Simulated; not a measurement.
# Bi2Te2S, CAM-B3LYP: a self-consistent calculation at fixed positions

Program: an electronic-structure code (development build), plane waves with its own PAW datasets. The cell is strained, with displaced atoms. It was generated, and needn't be a real material.

## Input

Lengths are in Å, energies in eV and positions fractional. Keys for the starting density, mixing and convergence are left out.

```yaml
crystal:
  lattice:
    - [0.928365, -4.21401, 0.111991]
    - [0.919142, -1.913964, -3.647941]
    - [9.511324, 4.181854, -0.105494]
  atoms:
    - { symbol: Bi, position: [0.715088, 0.686525, 0.196073] }
    - { symbol: Bi, position: [0.280154, 0.356009, 0.816781] }
    - { symbol: Te, position: [0.67598, 0.177354, 0.360172] }
    - { symbol: Te, position: [0.381108, 0.81633, 0.638414] }
    - { symbol: S, position: [5.4e-05, 0.987025, 0.020122] }
kpoints:
  mp_grid: { grid: [3, 3, 1], shift: [0, 0, 0] }
magnetization:
  spin_polarized: false
scf:
  occupations: { method: fermi_dirac }
hamiltonian:
  pseudopotentials: { kind: paw }
  xc: cam_b3lyp
basis:
  ecutwfc: 420
```

## Result

The hybrid ran on the mesh above. Its free energy and density were then corrected to a 5×5×2 mesh, by adding the change that a BLYP run showed between the two meshes.

- Free energy: -39773.4618 eV per cell, -7954.6924 eV per atom (its zero depends on the PAW datasets)
- Valence electrons: 68
- k-points at the start of the run: 5
- Spin: not polarised

Electrons near each atom are the smooth valence density's integral over a sphere (radii in Å: Bi 1.40, Te 1.40, S 1.32). The spheres may overlap, only waves up to 11 Å⁻¹ are summed, and the values aren't ionic charges.

| Atom | Electrons |
|---|---|
| Bi 1 | 12.72 |
| Bi 2 | 12.60 |
| Te 3 | 14.26 |
| Te 4 | 14.12 |
| S 5 | 5.22 |

Long-wave Fourier components of the smooth valence density, as its integral over the cell times exp(-iG·r), in electrons:

| h k l | d, Å | Re | Im |
|---|---|---|---|
| 0 0 1 | 10.095 | -3.52 | -1.24 |
| 0 0 2 | 5.047 | -16.6 | 0.15 |
| 1 0 -1 | 3.782 | -20.2 | 0.32 |
| 1 0 0 | 3.709 | -13.2 | 2.37 |
| 0 1 0 | 3.698 | 3.35 | 1.72 |
| 1 1 0 | 3.637 | -0.09 | 0.31 |
| 0 1 1 | 3.635 | -6.52 | -2.62 |
| 1 1 -1 | 3.534 | -11.1 | 3.60 |
| 1 0 -2 | 3.395 | 12.1 | -3.55 |
| 0 0 3 | 3.365 | 5.23 | 0.91 |
| 0 1 -1 | 3.330 | -5.25 | 2.42 |
| 1 1 1 | 3.320 | -4.58 | 1.05 |
| 1 0 1 | 3.243 | 37.0 | -4.23 |
| 0 1 2 | 3.196 | 34.8 | -3.38 |

This state isn't known to be the ground state.
